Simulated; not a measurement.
# Zn2Mn4O8, PBE +U: a self-consistent calculation at fixed positions

Program: an electronic-structure code (development build), plane waves with its own PAW datasets. The cell is a known structure type with other elements put in, at an estimated volume. It was generated, and needn't be a real material.

## Input

Lengths are in Å, energies in eV and positions fractional. Keys for the starting density, mixing and convergence are left out.

```yaml
crystal:
  lattice:
    - [0.0, 4.25843795, 4.25843795]
    - [4.25843795, 0.0, 4.25843795]
    - [4.25843795, 4.25843795, 0.0]
  atoms:
    - { symbol: Zn, position: [0.125, 0.125, 0.125] }
    - { symbol: Zn, position: [0.875, 0.875, 0.875] }
    - { symbol: Mn, position: [0.5, 0.5, 0.5] }
    - { symbol: Mn, position: [0.0, 0.5, 0.5] }
    - { symbol: Mn, position: [0.5, 0.5, 0.0] }
    - { symbol: Mn, position: [0.5, 0.0, 0.5] }
    - { symbol: O, position: [0.2648, 0.2648, 0.2648] }
    - { symbol: O, position: [0.2944, 0.7352, 0.7352] }
    - { symbol: O, position: [0.2648, 0.2648, 0.7056] }
    - { symbol: O, position: [0.7352, 0.2944, 0.7352] }
    - { symbol: O, position: [0.7056, 0.2648, 0.2648] }
    - { symbol: O, position: [0.7352, 0.7352, 0.7352] }
    - { symbol: O, position: [0.2648, 0.7056, 0.2648] }
    - { symbol: O, position: [0.7352, 0.7352, 0.2944] }
kpoints:
  mp_grid: { grid: [4, 4, 4], shift: [0.0, 0.0, 0.0] }
magnetization:
  spin_polarized: true
scf:
  occupations: { method: fermi_dirac }
hamiltonian:
  pseudopotentials: { kind: paw }
  xc: pbe
  hubbard:
    projectors: all-electron-ortho-atomic
    sites: [{ species: Mn, l: d, u_eff: 4.16 }]
basis:
  ecutwfc: 420
```

## Result

- Free energy: -26767.3191 eV per cell, -1911.9514 eV per atom (its zero depends on the PAW datasets)
- Energy extrapolated to zero smearing: -26767.2171 eV per cell
- Valence electrons: 132
- k-points at the start of the run: 8
- Spin: collinear
- Total spin moment of the cell: about 16.0 μB

Electrons near each atom are the smooth valence density's integral over a sphere (radii in Å: Zn 1.40, Mn 1.40, O 0.95). The spheres may overlap, only waves up to 11 Å⁻¹ are summed, and the values aren't ionic charges. The spin moments are the program's own, from other spheres that don't overlap.

| Atom | Electrons | Spin moment, μB |
|---|---|---|
| Zn 1 | 11.38 | 0.01 |
| Zn 2 | 11.38 | 0.01 |
| Mn 3 | 14.94 | 3.60 |
| Mn 4 | 14.94 | 3.60 |
| Mn 5 | 14.94 | 3.60 |
| Mn 6 | 14.94 | 3.60 |
| O 7 | 5.71 | -0.09 |
| O 8 | 5.71 | -0.09 |
| O 9 | 5.71 | -0.09 |
| O 10 | 5.71 | -0.09 |
| O 11 | 5.71 | -0.09 |
| O 12 | 5.71 | -0.09 |
| O 13 | 5.71 | -0.09 |
| O 14 | 5.71 | -0.09 |

Long-wave Fourier components of the smooth valence density, as the integral over the cell of the density times exp(-iG·r), in electrons:

| h k l | d, Å | Re | Im |
|---|---|---|---|
| 0 0 1 | 4.917 | -16.9 | 0.00 |
| 0 1 0 | 4.917 | -16.9 | 0.00 |
| 1 0 0 | 4.917 | -16.9 | 0.00 |
| 1 1 1 | 4.917 | 16.9 | 0.00 |
| 0 1 -1 | 3.011 | 18.0 | 0.00 |
| 1 0 -1 | 3.011 | 18.0 | 0.00 |
| 1 1 2 | 3.011 | -18.0 | 0.00 |
| 1 2 1 | 3.011 | -18.0 | 0.00 |
| 1 -1 0 | 3.011 | 18.0 | 0.00 |
| 2 1 1 | 3.011 | -18.0 | 0.00 |
| 0 1 2 | 2.568 | -27.9 | 0.00 |
| 0 2 1 | 2.568 | -27.9 | 0.00 |
| 1 0 2 | 2.568 | -27.9 | 0.00 |
| 1 1 -1 | 2.568 | 27.9 | 0.00 |

This state isn't known to be the ground state.
